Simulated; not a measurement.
# Cl4O8Rb4, a composed functional: a self-consistent calculation at fixed positions

Program: an electronic-structure code (development build), plane waves with its own PAW datasets. The cell is a known structure type with other elements put in, at an estimated volume. It was generated, and needn't be a real material.

## Input

Lengths are in Å, energies in eV and positions fractional. Keys for the starting density, mixing and convergence are left out.

```yaml
crystal:
  lattice:
    - [12.339329, 0.0, 0.0]
    - [0.0, 6.881042, 0.0]
    - [0.0, 0.0, 3.959462]
  atoms:
    - { symbol: Cl, position: [0.44022, 0.0632, 0.0] }
    - { symbol: Cl, position: [0.55978, 0.9368, 0.0] }
    - { symbol: Cl, position: [0.94022, 0.4368, 0.0] }
    - { symbol: Cl, position: [0.05978, 0.5632, 0.0] }
    - { symbol: O, position: [0.45168, 0.2584, 0.0] }
    - { symbol: O, position: [0.54832, 0.7416, 0.0] }
    - { symbol: O, position: [0.95168, 0.2416, 0.0] }
    - { symbol: O, position: [0.04832, 0.7584, 0.0] }
    - { symbol: O, position: [0.34863, 0.97059, 0.0] }
    - { symbol: O, position: [0.65137, 0.02941, 0.0] }
    - { symbol: O, position: [0.84863, 0.52941, 0.0] }
    - { symbol: O, position: [0.15137, 0.47059, 0.0] }
    - { symbol: Rb, position: [0.3472, 0.59303, 0.5] }
    - { symbol: Rb, position: [0.6528, 0.40697, 0.5] }
    - { symbol: Rb, position: [0.8472, 0.90697, 0.5] }
    - { symbol: Rb, position: [0.1528, 0.09303, 0.5] }
kpoints:
  mp_grid: { grid: [2, 3, 5], shift: [0.5, 0.0, 0.0] }
magnetization:
  spin_polarized: false
scf:
  occupations: { method: fermi_dirac }
  lower_state_search: "off"
hamiltonian:
  pseudopotentials: { kind: paw }
  xc: { exchange: { rpw86: 0.74, rpbe: 0.26 }, correlation: pbesol }
basis:
  ecutwfc: 420
```

## Result

- Free energy: -22133.9524 eV per cell, -1383.3720 eV per atom (its zero depends on the PAW datasets)
- Energy extrapolated to zero smearing: -22133.8187 eV per cell
- Valence electrons: 112
- k-points at the start of the run: 6
- Spin: not polarised

Electrons near each atom are the smooth valence density's integral over a sphere (radii in Å: Cl 1.28, O 0.95, Rb 1.40). The spheres may overlap, only waves up to 11 Å⁻¹ are summed, and the values aren't ionic charges.

| Atom | Electrons |
|---|---|
| Cl 1 | 10.71 |
| Cl 2 | 10.71 |
| Cl 3 | 10.71 |
| Cl 4 | 10.71 |
| O 5 | 6.13 |
| O 6 | 6.13 |
| O 7 | 6.13 |
| O 8 | 6.13 |
| O 9 | 6.26 |
| O 10 | 6.26 |
| O 11 | 6.26 |
| O 12 | 6.26 |
| Rb 13 | 7.43 |
| Rb 14 | 7.43 |
| Rb 15 | 7.43 |
| Rb 16 | 7.43 |

Long-wave Fourier components of the smooth valence density, as its integral over the cell times exp(-iG·r), in electrons:

| h k l | d, Å | Re | Im |
|---|---|---|---|
| 2 0 0 | 6.170 | 18.6 | 0.00 |
| 1 1 0 | 6.010 | -18.0 | 0.00 |
| 1 -1 0 | 6.010 | -18.0 | 0.00 |
| 2 1 0 | 4.594 | 1.04 | 0.00 |
| 2 -1 0 | 4.594 | -1.04 | 0.00 |
| 0 0 1 | 3.959 | 35.9 | 0.00 |
| 3 1 0 | 3.530 | -3.67 | 0.00 |
| 3 -1 0 | 3.530 | -3.67 | 0.00 |
| 0 2 0 | 3.441 | 18.1 | 0.00 |
| 2 0 1 | 3.332 | 26.6 | 0.00 |
| 2 0 -1 | 3.332 | 26.6 | 0.00 |
| 1 2 0 | 3.314 | -11.6 | 0.00 |
| 1 -2 0 | 3.314 | 11.6 | 0.00 |
| 1 1 1 | 3.306 | -31.1 | 0.00 |

This state isn't known to be the ground state.
